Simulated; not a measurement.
# Bi2As2O8Li2, r2SCAN: a self-consistent calculation at fixed positions

Program: an electronic-structure code (development build), plane waves with its own PAW datasets. The cell is a known structure type with other elements put in, at an estimated volume. It was generated, and needn't be a real material.

## Input

Lengths are in Å, energies in eV and positions fractional. Keys for the starting density, mixing and convergence are left out.

```yaml
crystal:
  lattice:
    - [4.694852, 0.0, 0.0]
    - [0.0, 4.694852, 0.0]
    - [0.0, 0.0, 8.226874]
  atoms:
    - { symbol: Bi, position: [0.5, 0.0, 0.16122] }
    - { symbol: Bi, position: [0.0, 0.5, 0.83878] }
    - { symbol: As, position: [0.0, 0.5, 0.2596] }
    - { symbol: As, position: [0.5, 0.0, 0.7404] }
    - { symbol: O, position: [0.1845, 0.3155, 0.1388] }
    - { symbol: O, position: [0.3155, 0.8155, 0.8612] }
    - { symbol: O, position: [0.8155, 0.6845, 0.1388] }
    - { symbol: O, position: [0.6845, 0.1845, 0.8612] }
    - { symbol: O, position: [0.196, 0.696, 0.3699] }
    - { symbol: O, position: [0.696, 0.804, 0.6301] }
    - { symbol: O, position: [0.804, 0.304, 0.3699] }
    - { symbol: O, position: [0.304, 0.196, 0.6301] }
    - { symbol: Li, position: [0.5, 0.5, 0.5] }
    - { symbol: Li, position: [0.0, 0.0, 0.5] }
kpoints:
  mp_grid: { grid: [4, 4, 3], shift: [0.5, 0.5, 0.5] }
magnetization:
  spin_polarized: false
scf:
  occupations: { method: cold, width: 0.0153 }
  lower_state_search: "off"
hamiltonian:
  pseudopotentials: { kind: paw }
  xc: r2scan
basis:
  ecutwfc: 500
```

## Result

- Free energy: -39504.0755 eV per cell, -2821.7197 eV per atom (its zero depends on the PAW datasets)
- Energy extrapolated to zero smearing: -39504.0756 eV per cell
- Valence electrons: 114
- k-points at the start of the run: 6
- Spin: not polarised

Electrons near each atom are the smooth valence density's integral over a sphere (radii in Å: Bi 1.40, As 1.40, O 0.95, Li 1.40). The spheres may overlap, only waves up to 11 Å⁻¹ are summed, and the values aren't ionic charges.

| Atom | Electrons |
|---|---|
| Bi 1 | 12.80 |
| Bi 2 | 12.80 |
| As 3 | 18.72 |
| As 4 | 18.72 |
| O 5 | 6.02 |
| O 6 | 6.02 |
| O 7 | 6.02 |
| O 8 | 6.02 |
| O 9 | 5.95 |
| O 10 | 5.95 |
| O 11 | 5.95 |
| O 12 | 5.95 |
| Li 13 | 3.39 |
| Li 14 | 3.39 |

Long-wave Fourier components of the smooth valence density, as its integral over the cell times exp(-iG·r), in electrons:

| h k l | d, Å | Re | Im |
|---|---|---|---|
| 0 0 1 | 8.227 | 6.20 | 0.00 |
| 0 0 2 | 4.113 | -32.4 | 0.00 |
| 0 1 1 | 4.078 | 0.00 | 17.1 |
| 0 1 -1 | 4.078 | 0.00 | -17.1 |
| 1 0 1 | 4.078 | 0.00 | -17.1 |
| 1 0 -1 | 4.078 | 0.00 | 17.1 |
| 1 1 0 | 3.320 | -39.3 | 0.00 |
| 1 -1 0 | 3.320 | -39.3 | 0.00 |
| 0 1 2 | 3.094 | 0.00 | -15.9 |
| 0 1 -2 | 3.094 | 0.00 | 15.9 |
| 1 0 2 | 3.094 | 0.00 | 15.9 |
| 1 0 -2 | 3.094 | 0.00 | -15.9 |
| 1 1 1 | 3.079 | -11.6 | -0.28 |
| 1 1 -1 | 3.079 | -11.6 | 0.28 |

This state isn't known to be the ground state.
